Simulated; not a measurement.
# Cs3Se2O8H, PBE: a self-consistent calculation at fixed positions

Program: an electronic-structure code (development build), plane waves with its own PAW datasets. The cell is a slab in vacuum. It was generated, and needn't be a real material.

## Input

Lengths are in Å, energies in eV and positions fractional. Keys for the starting density, mixing and convergence are left out.

```yaml
crystal:
  lattice:
    - [10.732399, 0.0, 0.0]
    - [-0.10347, -6.296297, 0.0]
    - [0.0, 0.0, 20.86542017]
  atoms:
    - { symbol: Cs, position: [0.699263, 0.429342, 0.57171997] }
    - { symbol: Cs, position: [0.363998, 0.429015, 0.42317877] }
    - { symbol: Cs, position: [0.375636, 0.940245, 0.53728435] }
    - { symbol: Se, position: [0.692819, 0.966182, 0.45018259] }
    - { symbol: Se, position: [0.054905, 0.413345, 0.51009526] }
    - { symbol: O, position: [0.999842, 0.418251, 0.57682123] }
    - { symbol: O, position: [0.60011, 0.16146, 0.45895866] }
    - { symbol: O, position: [0.406024, 0.435431, 0.56533364] }
    - { symbol: O, position: [0.143112, 0.220617, 0.50038796] }
    - { symbol: O, position: [0.820904, 0.006908, 0.49601873] }
    - { symbol: O, position: [0.919275, 0.359662, 0.4632645] }
    - { symbol: O, position: [0.620245, 0.735237, 0.46920158] }
    - { symbol: O, position: [0.116469, 0.635519, 0.4878542] }
    - { symbol: H, position: [0.868343, 0.183058, 0.48080967] }
kpoints:
  mp_grid: { grid: [2, 3, 1], shift: [0.5, 0.0, 0.0] }
magnetization:
  spin_polarized: false
scf:
  occupations: { method: fermi_dirac }
hamiltonian:
  pseudopotentials: { kind: paw }
  xc: pbe
basis:
  ecutwfc: 420
```

## Result

- Free energy: -32496.9747 eV per cell, -2321.2125 eV per atom (its zero depends on the PAW datasets)
- Energy extrapolated to zero smearing: -32496.7488 eV per cell
- Valence electrons: 108
- k-points at the start of the run: 3
- Spin: not polarised

Electrons near each atom are the smooth valence density's integral over a sphere (radii in Å: Cs 1.40, Se 1.40, O 0.95, H 0.66). The spheres may overlap, only waves up to 11 Å⁻¹ are summed, and the values aren't ionic charges.

| Atom | Electrons |
|---|---|
| Cs 1 | 6.68 |
| Cs 2 | 6.68 |
| Cs 3 | 6.68 |
| Se 4 | 17.25 |
| Se 5 | 19.03 |
| O 6 | 5.95 |
| O 7 | 5.80 |
| O 8 | 5.28 |
| O 9 | 5.87 |
| O 10 | 5.76 |
| O 11 | 5.69 |
| O 12 | 5.68 |
| O 13 | 5.79 |
| H 14 | 0.71 |

Long-wave Fourier components of the smooth valence density, as its integral over the cell times exp(-iG·r), in electrons:

| h k l | d, Å | Re | Im |
|---|---|---|---|
| 0 0 1 | 20.865 | -102 | -1.62 |
| 1 0 0 | 10.731 | 4.19 | 9.59 |
| 0 0 2 | 10.433 | 86.4 | 3.61 |
| 1 0 1 | 9.543 | -1.49 | -5.25 |
| 1 0 -1 | 9.543 | -9.07 | -12.7 |
| 1 0 2 | 7.480 | 0.20 | 0.67 |
| 1 0 -2 | 7.480 | 16.2 | 13.7 |
| 0 0 3 | 6.955 | -64.7 | -6.20 |
| 0 1 0 | 6.296 | -12.5 | -18.6 |
| 0 1 1 | 6.028 | 12.9 | 9.70 |
| 0 1 -1 | 6.028 | 8.67 | 25.0 |
| 1 0 3 | 5.837 | 0.57 | 3.36 |
| 1 0 -3 | 5.837 | -24.7 | -12.3 |
| 1 -1 0 | 5.470 | -15.4 | 33.1 |

This state isn't known to be the ground state.
